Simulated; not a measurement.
# Mn4Ir4, a composed functional: a self-consistent calculation at fixed positions

Program: an electronic-structure code (development build), plane waves with its own PAW datasets. The cell is disordered. It was generated, and needn't be a real material.

## Input

Lengths are in Å, energies in eV and positions fractional. Keys for the starting density, mixing and convergence are left out.

```yaml
crystal:
  lattice:
    - [5.572687, -0.529729, -0.591401]
    - [0.35465, 4.585148, 0.291777]
    - [-0.234312, -0.209374, 4.778669]
  atoms:
    - { symbol: Mn, position: [0.442001, 0.150122, 0.168632] }
    - { symbol: Mn, position: [0.140068, 0.743195, 0.183408] }
    - { symbol: Mn, position: [0.875134, 0.801142, 0.556693] }
    - { symbol: Mn, position: [0.972406, 0.254738, 0.298664] }
    - { symbol: Ir, position: [0.207756, 0.419818, 0.76073] }
    - { symbol: Ir, position: [0.668484, 0.339607, 0.685748] }
    - { symbol: Ir, position: [0.433381, 0.865759, 0.619982] }
    - { symbol: Ir, position: [0.602618, 0.655553, 0.098555] }
kpoints:
  mp_grid: { grid: [3, 4, 4], shift: [0.5, 0.0, 0.0] }
magnetization:
  spin_polarized: false
scf:
  occupations: { method: gaussian, width: 0.0866 }
  lower_state_search: "off"
hamiltonian:
  pseudopotentials: { kind: paw }
  xc: { exchange: { rpw86: 0.23, b88: 0.77 }, correlation: pbesol }
basis:
  ecutwfc: 420
```

## Result

- Free energy: -63646.2603 eV per cell, -7955.7825 eV per atom (its zero depends on the PAW datasets)
- Energy extrapolated to zero smearing: -63646.2299 eV per cell
- Valence electrons: 128
- k-points at the start of the run: 26
- Spin: not polarised

Electrons near each atom are the smooth valence density's integral over a sphere (radii in Å: Mn 1.40, Ir 1.40). The spheres may overlap, only waves up to 11 Å⁻¹ are summed, and the values aren't ionic charges.

| Atom | Electrons |
|---|---|
| Mn 1 | 14.77 |
| Mn 2 | 14.60 |
| Mn 3 | 14.64 |
| Mn 4 | 14.46 |
| Ir 5 | 16.01 |
| Ir 6 | 16.03 |
| Ir 7 | 16.18 |
| Ir 8 | 16.09 |

Long-wave Fourier components of the smooth valence density, as its integral over the cell times exp(-iG·r), in electrons:

| h k l | d, Å | Re | Im |
|---|---|---|---|
| 1 0 0 | 5.565 | -9.30 | -1.85 |
| 0 0 1 | 4.735 | -7.63 | -3.22 |
| 0 1 0 | 4.606 | -6.90 | 5.05 |
| 1 0 -1 | 3.904 | -7.60 | 0.05 |
| 1 -1 0 | 3.587 | -6.57 | -2.31 |
| 1 1 0 | 3.511 | -5.12 | -1.83 |
| 1 0 1 | 3.367 | -14.0 | -18.1 |
| 0 1 1 | 3.322 | -7.22 | -11.8 |
| 0 1 -1 | 3.281 | -10.1 | 8.26 |
| 1 -1 -1 | 3.017 | 9.24 | -3.89 |
| 1 1 -1 | 2.941 | 7.73 | 1.52 |
| 2 0 0 | 2.782 | 10.8 | -4.35 |
| 1 -1 1 | 2.724 | -2.61 | -0.47 |
| 1 1 1 | 2.713 | -6.65 | -2.42 |

This state isn't known to be the ground state.
